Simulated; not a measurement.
# Ni2AgSe2, LDA +U: a self-consistent calculation at fixed positions

Program: an electronic-structure code (development build), plane waves with its own PAW datasets. The cell is a crystal's, with a point defect. It was generated, and needn't be a real material.

## Input

Lengths are in Å, energies in eV and positions fractional. Keys for the starting density, mixing and convergence are left out.

```yaml
crystal:
  lattice:
    - [3.953403, 0.00185, 0.004427]
    - [0.001835, 3.923672, -0.00291]
    - [0.006805, -0.004511, 6.08555]
  atoms:
    - { symbol: Ni, position: [0.240637, 0.775412, 0.113748] }
    - { symbol: Ni, position: [0.770795, 0.27594, 0.880505] }
    - { symbol: Ag, position: [0.274771, 0.22579, 0.428585] }
    - { symbol: Se, position: [0.25854, 0.262012, 0.883435] }
    - { symbol: Se, position: [0.747568, 0.747199, 0.119594] }
kpoints:
  mp_grid: { grid: [5, 5, 3], shift: [0.0, 0.0, 0.0] }
magnetization:
  spin_polarized: true
scf:
  occupations: { method: cold, width: 0.1153 }
hamiltonian:
  pseudopotentials: { kind: paw }
  xc: lda
  hubbard:
    projectors: all-electron-ortho-atomic
    sites:
      - { species: Ni, l: d, u_eff: 1.52 }
      - { species: Se, l: p, u_eff: 0.0 }
    v: [{ species: [Ni, Se], l: [d, p], v: 1.41, r_cut: 2.315 }]
basis:
  ecutwfc: 420
```

## Result

- Free energy: -29767.1630 eV per cell, -5953.4326 eV per atom (its zero depends on the PAW datasets)
- Energy extrapolated to zero smearing: -29767.1647 eV per cell
- Valence electrons: 87
- k-points at the start of the run: 38
- Spin: collinear, with every site's spin moment under 0.01 μB

Electrons near each atom are the smooth valence density's integral over a sphere (radii in Å: Ni 1.38, Ag 1.40, Se 1.40). The spheres may overlap, only waves up to 11 Å⁻¹ are summed, and the values aren't ionic charges.

| Atom | Electrons |
|---|---|
| Ni 1 | 18.88 |
| Ni 2 | 18.78 |
| Ag 3 | 17.88 |
| Se 4 | 16.04 |
| Se 5 | 15.95 |

Long-wave Fourier components of the smooth valence density, as its integral over the cell times exp(-iG·r), in electrons:

| h k l | d, Å | Re | Im |
|---|---|---|---|
| 0 0 1 | 6.085 | 30.5 | -7.13 |
| 1 0 0 | 3.953 | -0.27 | -14.7 |
| 0 1 0 | 3.924 | 1.03 | -14.5 |
| 1 0 1 | 3.319 | -5.98 | 12.8 |
| 1 0 -1 | 3.312 | 12.6 | 10.1 |
| 0 1 -1 | 3.300 | -31.1 | 16.6 |
| 0 1 1 | 3.295 | 25.9 | 7.74 |
| 0 0 2 | 3.043 | 12.7 | 10.0 |
| 1 1 0 | 2.786 | -6.82 | -4.14 |
| 1 -1 0 | 2.784 | 6.02 | -6.72 |
| 1 -1 1 | 2.534 | -16.7 | -4.38 |
| 1 1 1 | 2.534 | 14.5 | 1.99 |
| 1 1 -1 | 2.533 | 13.3 | -7.88 |
| 1 -1 -1 | 2.529 | -10.4 | 5.98 |

This state isn't known to be the ground state.
